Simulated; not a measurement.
# PrCo2Si2, LDA: a self-consistent calculation at fixed positions

Program: an electronic-structure code (development build), plane waves with its own PAW datasets. The cell is a known structure type with other elements put in, at an estimated volume. It was generated, and needn't be a real material.

## Input

Lengths are in Å, energies in eV and positions fractional. Keys for the starting density, mixing and convergence are left out.

```yaml
crystal:
  lattice:
    - [0.0, 4.095192, 0.0]
    - [4.095192, 0.0, 0.0]
    - [2.047596, 2.047596, -4.798288]
  atoms:
    - { symbol: Pr, position: [0.0, 0.0, 0.0] }
    - { symbol: Co, position: [0.75, 0.25, 0.5] }
    - { symbol: Co, position: [0.25, 0.75, 0.5] }
    - { symbol: Si, position: [0.375, 0.375, 0.25] }
    - { symbol: Si, position: [0.625, 0.625, 0.75] }
kpoints:
  mp_grid: { grid: [5, 5, 4], shift: [0.0, 0.0, 0.5] }
magnetization:
  spin_polarized: false
scf:
  occupations: { method: fermi_dirac }
  lower_state_search: "off"
hamiltonian:
  pseudopotentials: { kind: paw }
  xc: lda
basis:
  ecutwfc: 420
```

## Result

- Free energy: -18098.1665 eV per cell, -3619.6333 eV per atom (its zero depends on the PAW datasets)
- Energy extrapolated to zero smearing: -18097.9198 eV per cell
- Valence electrons: 55
- k-points at the start of the run: 30
- Spin: not polarised

Electrons near each atom are the smooth valence density's integral over a sphere (radii in Å: Pr 1.40, Co 1.39, Si 1.40). The spheres may overlap, only waves up to 11 Å⁻¹ are summed, and the values aren't ionic charges.

| Atom | Electrons |
|---|---|
| Pr 1 | 10.47 |
| Co 2 | 16.82 |
| Co 3 | 16.82 |
| Si 4 | 3.62 |
| Si 5 | 3.62 |

Long-wave Fourier components of the smooth valence density, as its integral over the cell times exp(-iG·r), in electrons:

| h k l | d, Å | Re | Im |
|---|---|---|---|
| 0 0 1 | 4.798 | -20.9 | 0.00 |
| 0 1 0 | 3.767 | 4.82 | 0.00 |
| 0 1 1 | 3.767 | 4.82 | 0.00 |
| 1 0 0 | 3.767 | 4.82 | 0.00 |
| 1 0 1 | 3.767 | 4.82 | 0.00 |
| 1 1 1 | 2.896 | -17.6 | 0.00 |
| 1 -1 0 | 2.896 | -17.6 | 0.00 |
| 0 1 2 | 2.521 | 4.96 | 0.00 |
| 0 1 -1 | 2.521 | 4.96 | 0.00 |
| 1 0 2 | 2.521 | 4.96 | 0.00 |
| 1 0 -1 | 2.521 | 4.96 | 0.00 |
| 1 1 0 | 2.479 | 26.5 | 0.00 |
| 1 1 2 | 2.479 | 26.5 | 0.00 |
| 1 -1 1 | 2.479 | 26.5 | 0.00 |

This state isn't known to be the ground state.
